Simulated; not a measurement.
# Au12Zn4, a composed functional: a self-consistent calculation at fixed positions

Program: an electronic-structure code (development build), plane waves with its own PAW datasets. The cell matches entry 1510522 of the Crystallography Open Database, at 1.017 times its volume per atom.

## Input

Lengths are in Å, energies in eV and positions fractional. Keys for the starting density, mixing and convergence are left out.

```yaml
crystal:
  lattice:
    - [8.3709477, 2.80791249, 0.0]
    - [8.3709477, -2.80791249, 0.0]
    - [0.0, 0.0, -5.62487465]
  atoms:
    - { symbol: Au, position: [0.119, 0.119, 0.0] }
    - { symbol: Au, position: [0.381, 0.381, 0.5] }
    - { symbol: Au, position: [0.881, 0.881, 0.0] }
    - { symbol: Au, position: [0.619, 0.619, 0.5] }
    - { symbol: Zn, position: [0.367, 0.367, 0.0] }
    - { symbol: Zn, position: [0.133, 0.133, 0.5] }
    - { symbol: Zn, position: [0.633, 0.633, 0.0] }
    - { symbol: Zn, position: [0.867, 0.867, 0.5] }
    - { symbol: Au, position: [0.5, 0.0, 0.75] }
    - { symbol: Au, position: [0.0, 0.5, 0.25] }
    - { symbol: Au, position: [0.5, 0.0, 0.25] }
    - { symbol: Au, position: [0.0, 0.5, 0.75] }
    - { symbol: Au, position: [0.19, 0.81, 0.69] }
    - { symbol: Au, position: [0.31, 0.69, 0.19] }
    - { symbol: Au, position: [0.81, 0.19, 0.31] }
    - { symbol: Au, position: [0.69, 0.31, 0.81] }
kpoints:
  mp_grid: { grid: [4, 4, 3], shift: [0.0, 0.0, 0.0] }
magnetization:
  spin_polarized: false
scf:
  occupations: { method: tetrahedron }
  lower_state_search: "off"
hamiltonian:
  pseudopotentials: { kind: paw }
  xc: { exchange: r2scan, correlation: pbe }
basis:
  ecutwfc: 500
```

## Result

- Free energy: -171243.9946 eV per cell, -10702.7497 eV per atom (its zero depends on the PAW datasets)
- Valence electrons: 276
- k-points at the start of the run: 14
- Spin: not polarised

Electrons near each atom are the smooth valence density's integral over a sphere (radii in Å: Au 1.40, Zn 1.40). The spheres may overlap, only waves up to 11 Å⁻¹ are summed, and the values aren't ionic charges.

| Atom | Electrons |
|---|---|
| Au 1 | 17.86 |
| Au 2 | 17.86 |
| Au 3 | 17.86 |
| Au 4 | 17.86 |
| Zn 5 | 11.28 |
| Zn 6 | 11.28 |
| Zn 7 | 11.28 |
| Zn 8 | 11.28 |
| Au 9 | 17.90 |
| Au 10 | 17.90 |
| Au 11 | 17.90 |
| Au 12 | 17.90 |
| Au 13 | 17.92 |
| Au 14 | 17.92 |
| Au 15 | 17.92 |
| Au 16 | 17.92 |

Long-wave Fourier components of the smooth valence density, as its integral over the cell times exp(-iG·r), in electrons:

| h k l | d, Å | Re | Im |
|---|---|---|---|
| 1 1 0 | 8.371 | 0.82 | 0.00 |
| 2 2 0 | 4.186 | 21.0 | 0.00 |
| 0 1 1 | 3.867 | 8.17 | 0.00 |
| 0 1 -1 | 3.867 | 8.17 | 0.00 |
| 1 0 1 | 3.867 | 8.17 | 0.00 |
| 1 0 -1 | 3.867 | 8.17 | 0.00 |
| 1 2 1 | 3.237 | -9.71 | 0.00 |
| 1 2 -1 | 3.237 | -9.71 | 0.00 |
| 2 1 1 | 3.237 | -9.71 | 0.00 |
| 2 1 -1 | 3.237 | -9.71 | 0.00 |
| 0 0 2 | 2.812 | 0.26 | 0.00 |
| 1 -1 0 | 2.808 | 0.29 | 0.00 |
| 3 3 0 | 2.790 | -0.21 | 0.00 |
| 1 1 2 | 2.666 | 11.4 | 0.00 |

This state isn't known to be the ground state.
